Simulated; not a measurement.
# CH3, HSE06: a self-consistent calculation at fixed positions

Program: an electronic-structure code (development build), plane waves with its own PAW datasets. The system is an isolated atom, molecule or cluster in a periodic box.

## Input

Lengths are in Å, energies in eV and positions fractional. Keys for the starting density, mixing and convergence are left out.

```yaml
crystal:
  lattice:
    - [10.334483, 0.0, 0.0]
    - [0.0, 10.034004, 0.0]
    - [0.0, 0.0, 10.145237]
  atoms:
    - { symbol: C, position: [0.531986215, 0.534264199, 0.529682269], spin: 1.0 }
    - { symbol: H, position: [0.563238289, 0.432052929, 0.526466108], spin: 0.0 }
    - { symbol: H, position: [0.530585437, 0.567947071, 0.431882347], spin: 0.0 }
    - { symbol: H, position: [0.436761711, 0.549394078, 0.568117653], spin: 0.0 }
kpoints:
  mp_grid: { grid: [1, 1, 1], shift: [0, 0, 0] }
magnetization:
  spin_polarized: true
scf:
  occupations: { method: fermi_dirac }
hamiltonian:
  pseudopotentials: { kind: paw }
  xc: hse06
basis:
  ecutwfc: 420
```

## Result

- Free energy: -297.1529 eV per cell, -74.2882 eV per atom (its zero depends on the PAW datasets)
- Valence electrons: 7
- k-points at the start of the run: 1
- Spin: collinear
- Total spin moment of the cell: about 1.0 μB

Electrons near each atom are the smooth valence density's integral over a sphere (radii in Å: C 1.06, H 0.66). The spheres may overlap, only waves up to 11 Å⁻¹ are summed, and the values aren't ionic charges. The spin moments are the program's own, from other spheres that don't overlap.

| Atom | Electrons | Spin moment, μB |
|---|---|---|
| C 1 | 4.27 | 0.16 |
| H 2 | 0.89 | 0.00 |
| H 3 | 0.93 | 0.00 |
| H 4 | 0.90 | 0.00 |

Long-wave Fourier components of the smooth valence density, as its integral over the cell times exp(-iG·r), in electrons:

| h k l | d, Å | Re | Im |
|---|---|---|---|
| 1 0 0 | 10.335 | -6.46 | 0.99 |
| 0 0 1 | 10.145 | -6.44 | 0.90 |
| 0 1 0 | 10.034 | -6.38 | 1.14 |
| 1 0 1 | 7.240 | 5.94 | -1.74 |
| 1 0 -1 | 7.240 | 5.95 | -0.12 |
| 1 1 0 | 7.199 | 5.89 | -1.96 |
| 1 -1 0 | 7.199 | 5.90 | 0.18 |
| 0 1 1 | 7.134 | 5.82 | -1.86 |
| 0 1 -1 | 7.134 | 5.93 | -0.18 |
| 1 1 1 | 5.871 | -5.38 | 2.62 |
| 1 1 -1 | 5.871 | -5.48 | 0.98 |
| 1 -1 1 | 5.871 | -5.49 | 0.59 |
| 1 -1 -1 | 5.871 | -5.39 | -0.82 |
| 2 0 0 | 5.167 | 5.07 | -1.66 |

This state isn't known to be the ground state.
